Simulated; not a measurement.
# Mn2Fe4Si2, r2SCAN: a self-consistent calculation at fixed positions

Program: an electronic-structure code (development build), plane waves with its own PAW datasets. The cell is strained, with displaced atoms. It was generated, and needn't be a real material.

## Input

Lengths are in Å, energies in eV and positions fractional. Keys for the starting density, mixing and convergence are left out.

```yaml
crystal:
  lattice:
    - [-2.796573, -0.031618, 2.872445]
    - [2.802326, -0.047385, 2.878198]
    - [-0.015767, 5.527975, -0.079003]
  atoms:
    - { symbol: Mn, position: [0.99843, 0.999326, 0.012147] }
    - { symbol: Mn, position: [0.516846, 0.529481, 0.512273] }
    - { symbol: Fe, position: [0.002551, 0.487102, 0.2258] }
    - { symbol: Fe, position: [0.521744, 0.008406, 0.761343] }
    - { symbol: Fe, position: [0.004116, 0.509639, 0.763043] }
    - { symbol: Fe, position: [0.493536, 0.997375, 0.256796] }
    - { symbol: Si, position: [0.996014, 0.01301, 0.525448] }
    - { symbol: Si, position: [0.494379, 0.508839, 0.989356] }
kpoints:
  mp_grid: { grid: [5, 5, 3], shift: [0.5, 0.5, 0.0] }
magnetization:
  spin_polarized: false
scf:
  occupations: { method: fermi_dirac }
  lower_state_search: "off"
hamiltonian:
  pseudopotentials: { kind: paw }
  xc: r2scan
basis:
  ecutwfc: 500
```

## Result

- Free energy: -27027.2592 eV per cell, -3378.4074 eV per atom (its zero depends on the PAW datasets)
- Energy extrapolated to zero smearing: -27026.9766 eV per cell
- Valence electrons: 102
- k-points at the start of the run: 38
- Spin: not polarised

Electrons near each atom are the smooth valence density's integral over a sphere (radii in Å: Mn 1.40, Fe 1.40, Si 1.40). The spheres may overlap, only waves up to 11 Å⁻¹ are summed, and the values aren't ionic charges.

| Atom | Electrons |
|---|---|
| Mn 1 | 15.17 |
| Mn 2 | 14.97 |
| Fe 3 | 16.23 |
| Fe 4 | 16.40 |
| Fe 5 | 16.40 |
| Fe 6 | 16.17 |
| Si 7 | 3.83 |
| Si 8 | 4.01 |

Long-wave Fourier components of the smooth valence density, as the integral over the cell of the density times exp(-iG·r), in electrons:

| h k l | d, Å | Re | Im |
|---|---|---|---|
| 0 0 1 | 5.526 | 3.81 | 0.74 |
| 0 1 0 | 4.015 | 0.23 | 1.48 |
| 1 0 0 | 4.007 | 0.20 | 2.09 |
| 0 1 -1 | 3.285 | 17.6 | -0.23 |
| 1 0 -1 | 3.268 | 23.7 | 0.28 |
| 1 0 1 | 3.220 | 19.4 | -2.37 |
| 0 1 1 | 3.212 | 15.5 | -3.60 |
| 1 1 0 | 2.874 | -22.8 | -1.14 |
| 1 -1 0 | 2.799 | -22.4 | 2.41 |
| 0 0 2 | 2.763 | -21.8 | -2.22 |
| 1 1 -1 | 2.580 | 1.61 | 2.76 |
| 1 1 1 | 2.521 | -6.13 | 3.15 |
| 1 -1 1 | 2.503 | -2.47 | -0.46 |
| 1 -1 -1 | 2.492 | -2.78 | -0.53 |

This state isn't known to be the ground state. Spin polarisation was switched off, and a magnetic state may lie much lower.
